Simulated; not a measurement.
# In4As4Ca2, a composed functional: a self-consistent calculation at fixed positions

Program: an electronic-structure code (development build), plane waves with its own PAW datasets. The cell is a slab in vacuum. It was generated, and needn't be a real material.

## Input

Lengths are in Å, energies in eV and positions fractional. Keys for the starting density, mixing and convergence are left out.

```yaml
crystal:
  lattice:
    - [17.528915, 0.0, 0.0]
    - [-0.098552, -4.203988, 0.0]
    - [0.0, 0.0, 19.50074001]
  atoms:
    - { symbol: In, position: [0.170744, 0.087073, 0.56109802] }
    - { symbol: In, position: [0.675982, 0.584827, 0.49878694] }
    - { symbol: In, position: [0.327374, 0.093584, 0.56411911] }
    - { symbol: In, position: [0.829009, 0.585944, 0.4977942] }
    - { symbol: As, position: [0.605475, 0.092349, 0.56154639] }
    - { symbol: As, position: [0.102696, 0.584912, 0.49768104] }
    - { symbol: As, position: [0.897513, 0.090707, 0.56296434] }
    - { symbol: As, position: [0.401756, 0.597417, 0.49670802] }
    - { symbol: Ca, position: [0.000894, 0.086671, 0.4358809] }
    - { symbol: Ca, position: [0.502251, 0.072083, 0.4396221] }
kpoints:
  mp_grid: { grid: [1, 4, 1], shift: [0.5, 0.0, 0.0] }
magnetization:
  spin_polarized: false
scf:
  occupations: { method: fermi_dirac }
  lower_state_search: "off"
hamiltonian:
  pseudopotentials: { kind: paw }
  xc: { exchange: r2scan, correlation: pbesol }
efield:
  axis: 3
  dipole_correction: true
  amplitude: 0.17
basis:
  ecutwfc: 500
```

## Result

- Free energy: -45612.0526 eV per cell, -4561.2053 eV per atom (its zero depends on the PAW datasets)
- Energy extrapolated to zero smearing: -45611.9689 eV per cell
- Valence electrons: 132
- k-points at the start of the run: 3
- Spin: not polarised

Electrons near each atom are the smooth valence density's integral over a sphere (radii in Å: In 1.40, As 1.40, Ca 1.40). The spheres may overlap, only waves up to 11 Å⁻¹ are summed, and the values aren't ionic charges.

| Atom | Electrons |
|---|---|
| In 1 | 11.34 |
| In 2 | 11.41 |
| In 3 | 11.29 |
| In 4 | 11.40 |
| As 5 | 13.87 |
| As 6 | 14.02 |
| As 7 | 13.85 |
| As 8 | 13.99 |
| Ca 9 | 8.31 |
| Ca 10 | 8.35 |

Long-wave Fourier components of the smooth valence density, as the integral over the cell of the density times exp(-iG·r), in electrons:

| h k l | d, Å | Re | Im |
|---|---|---|---|
| 0 0 1 | 19.501 | -125 | 13.0 |
| 1 0 0 | 17.524 | 0.42 | 0.81 |
| 1 0 1 | 13.034 | 1.13 | -1.16 |
| 1 0 -1 | 13.034 | -1.71 | -1.01 |
| 0 0 2 | 9.750 | 104 | -23.1 |
| 2 0 0 | 8.762 | 6.90 | -0.42 |
| 1 0 2 | 8.520 | -2.39 | 1.84 |
| 1 0 -2 | 8.520 | 2.36 | 1.77 |
| 2 0 1 | 7.992 | -6.17 | -8.01 |
| 2 0 -1 | 7.992 | -5.91 | 9.02 |
| 2 0 2 | 6.517 | 3.84 | 14.4 |
| 2 0 -2 | 6.517 | 3.56 | -15.7 |
| 0 0 3 | 6.500 | -76.2 | 28.3 |
| 1 0 3 | 6.095 | 2.98 | -2.52 |

This state isn't known to be the ground state.
